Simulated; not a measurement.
# Ti4Sn2O8, PBE +U: a self-consistent calculation at fixed positions

Program: an electronic-structure code (development build), plane waves with its own PAW datasets. The cell is a known structure type with other elements put in, at an estimated volume. It was generated, and needn't be a real material.

## Input

Lengths are in Å, energies in eV and positions fractional. Keys for the starting density, mixing and convergence are left out.

```yaml
crystal:
  lattice:
    - [5.48121722, 0.0, 0.0]
    - [0.0, 9.66035929, 0.0]
    - [0.0, 0.0, 3.07706473]
  atoms:
    - { symbol: Ti, position: [0.0622, 0.3222, 0.5], spin: 1.0 }
    - { symbol: Ti, position: [0.9378, 0.6778, 0.5], spin: -1.0 }
    - { symbol: Ti, position: [0.5622, 0.1778, 0.5], spin: 1.0 }
    - { symbol: Ti, position: [0.4378, 0.8222, 0.5], spin: -1.0 }
    - { symbol: Sn, position: [0.0, 0.0, 0.0], spin: 0.0 }
    - { symbol: Sn, position: [0.5, 0.5, 0.0], spin: 0.0 }
    - { symbol: O, position: [0.2295, 0.0433, 0.5], spin: 0.0 }
    - { symbol: O, position: [0.7705, 0.9567, 0.5], spin: 0.0 }
    - { symbol: O, position: [0.7295, 0.4567, 0.5], spin: 0.0 }
    - { symbol: O, position: [0.2705, 0.5433, 0.5], spin: 0.0 }
    - { symbol: O, position: [0.3722, 0.3141, 0.0], spin: 0.0 }
    - { symbol: O, position: [0.6278, 0.6859, 0.0], spin: 0.0 }
    - { symbol: O, position: [0.8722, 0.1859, 0.0], spin: 0.0 }
    - { symbol: O, position: [0.1278, 0.8141, 0.0], spin: 0.0 }
kpoints:
  mp_grid: { grid: [4, 2, 6], shift: [0.0, 0.5, 0.5] }
magnetization:
  spin_polarized: true
scf:
  occupations: { method: fermi_dirac }
hamiltonian:
  pseudopotentials: { kind: paw }
  xc: pbe
  hubbard:
    projectors: all-electron-ortho-atomic
    sites: [{ species: Ti, l: d, u_eff: 3.83 }]
basis:
  ecutwfc: 420
```

## Result

- Free energy: -26583.2670 eV per cell, -1898.8048 eV per atom (its zero depends on the PAW datasets)
- Energy extrapolated to zero smearing: -26583.2667 eV per cell
- Valence electrons: 124
- k-points at the start of the run: 9
- Spin: collinear
- Total spin moment of the cell: about 0.0 μB

Electrons near each atom are the smooth valence density's integral over a sphere (radii in Å: Ti 1.40, Sn 1.40, O 0.95). The spheres may overlap, only waves up to 11 Å⁻¹ are summed, and the values aren't ionic charges. The spin moments are the program's own, from other spheres that don't overlap.

| Atom | Electrons | Spin moment, μB |
|---|---|---|
| Ti 1 | 10.80 | 1.42 |
| Ti 2 | 10.80 | -1.42 |
| Ti 3 | 10.80 | 1.42 |
| Ti 4 | 10.80 | -1.42 |
| Sn 5 | 13.30 | 0.00 |
| Sn 6 | 13.30 | 0.00 |
| O 7 | 5.79 | 0.01 |
| O 8 | 5.79 | -0.01 |
| O 9 | 5.79 | 0.01 |
| O 10 | 5.79 | -0.01 |
| O 11 | 5.80 | -0.01 |
| O 12 | 5.80 | 0.01 |
| O 13 | 5.80 | -0.01 |
| O 14 | 5.80 | 0.01 |

Long-wave Fourier components of the smooth valence density, as its integral over the cell times exp(-iG·r), in electrons:

| h k l | d, Å | Re | Im |
|---|---|---|---|
| 0 2 0 | 4.830 | 1.69 | 0.00 |
| 1 1 0 | 4.767 | 14.7 | 0.00 |
| 1 -1 0 | 4.767 | 14.7 | 0.00 |
| 1 2 0 | 3.624 | 10.1 | 0.00 |
| 1 -2 0 | 3.624 | -10.1 | 0.00 |
| 0 0 1 | 3.077 | -13.3 | 0.00 |
| 1 3 0 | 2.776 | 30.5 | 0.00 |
| 1 -3 0 | 2.776 | 30.5 | 0.00 |
| 2 0 0 | 2.741 | 17.4 | 0.00 |
| 2 1 0 | 2.637 | -2.72 | 0.00 |
| 2 -1 0 | 2.637 | 2.72 | 0.00 |
| 0 2 1 | 2.595 | 5.01 | 0.00 |
| 0 2 -1 | 2.595 | 5.01 | 0.00 |
| 1 1 1 | 2.585 | 27.1 | 0.00 |

This state isn't known to be the ground state.
